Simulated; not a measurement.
# NS2Cl6Sb, PBE: a self-consistent calculation at fixed positions

Program: an electronic-structure code (development build), plane waves with its own PAW datasets. The cell is disordered. It was generated, and needn't be a real material.

## Input

Lengths are in Å, energies in eV and positions fractional. Keys for the starting density, mixing and convergence are left out.

```yaml
crystal:
  lattice:
    - [7.293857, 0.072695, 0.88403]
    - [-0.548183, 6.82951, 0.512879]
    - [1.165409, -0.817595, 5.58841]
  atoms:
    - { symbol: "N", position: [0.500409, 0.878669, 0.073683] }
    - { symbol: S, position: [0.756954, 0.188936, 0.939459] }
    - { symbol: S, position: [0.894873, 0.600186, 0.809451] }
    - { symbol: Cl, position: [0.218338, 0.624013, 0.332289] }
    - { symbol: Cl, position: [0.031359, 0.038204, 0.360704] }
    - { symbol: Sb, position: [0.561578, 0.101975, 0.511798] }
    - { symbol: Cl, position: [0.495872, 0.532181, 0.811857] }
    - { symbol: Cl, position: [0.813946, 0.507988, 0.332132] }
    - { symbol: Cl, position: [0.217731, 0.842794, 0.860392] }
    - { symbol: Cl, position: [0.159926, 0.270321, 0.910589] }
kpoints:
  mp_grid: { grid: [3, 3, 4], shift: [0.0, 0.5, 0.0] }
magnetization:
  spin_polarized: false
scf:
  occupations: { method: fermi_dirac }
  lower_state_search: "off"
hamiltonian:
  pseudopotentials: { kind: paw }
  xc: pbe
basis:
  ecutwfc: 420
```

## Result

- Free energy: -15137.9683 eV per cell, -1513.7968 eV per atom (its zero depends on the PAW datasets)
- Energy extrapolated to zero smearing: -15137.7399 eV per cell
- Valence electrons: 74
- k-points at the start of the run: 19
- Spin: not polarised

Electrons near each atom are the smooth valence density's integral over a sphere (radii in Å: N 1.02, S 1.32, Cl 1.28, Sb 1.40). The spheres may overlap, only waves up to 11 Å⁻¹ are summed, and the values aren't ionic charges.

| Atom | Electrons |
|---|---|
| N 1 | 4.06 |
| S 2 | 4.74 |
| S 3 | 4.63 |
| Cl 4 | 5.91 |
| Cl 5 | 5.96 |
| Sb 6 | 12.46 |
| Cl 7 | 5.93 |
| Cl 8 | 5.95 |
| Cl 9 | 5.92 |
| Cl 10 | 5.93 |

Long-wave Fourier components of the smooth valence density, as its integral over the cell times exp(-iG·r), in electrons:

| h k l | d, Å | Re | Im |
|---|---|---|---|
| 1 0 0 | 6.967 | -4.32 | 0.09 |
| 0 1 0 | 6.842 | 3.63 | -2.91 |
| 0 0 1 | 5.459 | -1.01 | 3.13 |
| 1 0 1 | 5.148 | 5.64 | -11.2 |
| 1 -1 0 | 4.971 | -14.7 | -3.18 |
| 1 1 0 | 4.797 | 1.67 | 0.47 |
| 0 1 -1 | 4.419 | -7.35 | 6.27 |
| 1 -1 1 | 4.308 | 9.53 | 10.2 |
| 0 1 1 | 4.130 | -3.44 | 2.23 |
| 1 1 1 | 3.943 | 1.73 | -11.3 |
| 1 0 -1 | 3.764 | 2.71 | -0.81 |
| 2 0 0 | 3.484 | 3.87 | -8.99 |
| 2 0 1 | 3.469 | -7.10 | 5.46 |
| 0 2 0 | 3.421 | 7.54 | -13.7 |

This state isn't known to be the ground state.
